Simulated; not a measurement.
# NiO3Y, LDA +U: a self-consistent calculation at fixed positions

Program: an electronic-structure code (development build), plane waves with its own PAW datasets. The cell is a known structure type with other elements put in, at an estimated volume. It was generated, and needn't be a real material.

## Input

Lengths are in Å, energies in eV and positions fractional. Keys for the starting density, mixing and convergence are left out.

```yaml
crystal:
  lattice:
    - [3.91528877, 0.0, 0.0]
    - [0.0, 3.91528877, 0.0]
    - [0.0, 0.0, 3.91528877]
  atoms:
    - { symbol: Ni, position: [0.0, 0.0, 0.0], spin: 3.0 }
    - { symbol: O, position: [0.5, 0.0, 0.0] }
    - { symbol: O, position: [0.0, 0.5, 0.0] }
    - { symbol: O, position: [0.0, 0.0, 0.5] }
    - { symbol: "Y", position: [0.5, 0.5, 0.5] }
kpoints:
  mp_grid: { grid: [5, 5, 5], shift: [0.5, 0.5, 0.5] }
magnetization:
  spin_polarized: true
scf:
  occupations: { method: fermi_dirac }
hamiltonian:
  pseudopotentials: { kind: paw }
  xc: lda
  hubbard:
    projectors: all-electron-ortho-atomic
    sites: [{ species: Ni, l: d, u_eff: 3.02 }]
basis:
  ecutwfc: 420
```

## Result

- Free energy: -11185.2158 eV per cell, -2237.0432 eV per atom (its zero depends on the PAW datasets)
- Energy extrapolated to zero smearing: -11185.2070 eV per cell
- Valence electrons: 47
- k-points at the start of the run: 10
- Spin: collinear
- Total spin moment of the cell: about 1.0 μB

Electrons near each atom are the smooth valence density's integral over a sphere (radii in Å: Ni 1.38, O 0.95, Y 1.40). The spheres may overlap, only waves up to 11 Å⁻¹ are summed, and the values aren't ionic charges. The spin moments are the program's own, from other spheres that don't overlap.

| Atom | Electrons | Spin moment, μB |
|---|---|---|
| Ni 1 | 18.37 | 0.99 |
| O 2 | 5.58 | -0.01 |
| O 3 | 5.58 | -0.01 |
| O 4 | 5.58 | -0.01 |
| Y 5 | 8.51 | 0.00 |

Eigenvalues of the Hubbard occupation matrices (spin up; spin down):

- Ni 1 3d: 0.82 0.82 1.00 1.00 1.00; 0.32 0.32 0.99 0.99 0.99

Long-wave Fourier components of the smooth valence density, as the integral over the cell of the density times exp(-iG·r), in electrons:

| h k l | d, Å | Re | Im |
|---|---|---|---|
| 0 0 1 | 3.915 | 13.3 | 0.00 |
| 0 1 0 | 3.915 | 13.3 | 0.00 |
| 1 0 0 | 3.915 | 13.3 | 0.00 |
| 0 1 1 | 2.768 | 13.3 | 0.00 |
| 0 1 -1 | 2.768 | 13.3 | 0.00 |
| 1 0 1 | 2.768 | 13.3 | 0.00 |
| 1 0 -1 | 2.768 | 13.3 | 0.00 |
| 1 1 0 | 2.768 | 13.3 | 0.00 |
| 1 -1 0 | 2.768 | 13.3 | 0.00 |
| 1 1 1 | 2.260 | -2.53 | 0.00 |
| 1 1 -1 | 2.260 | -2.53 | 0.00 |
| 1 -1 1 | 2.260 | -2.53 | 0.00 |
| 1 -1 -1 | 2.260 | -2.53 | 0.00 |
| 0 0 2 | 1.958 | 21.5 | 0.00 |

This state isn't known to be the ground state.
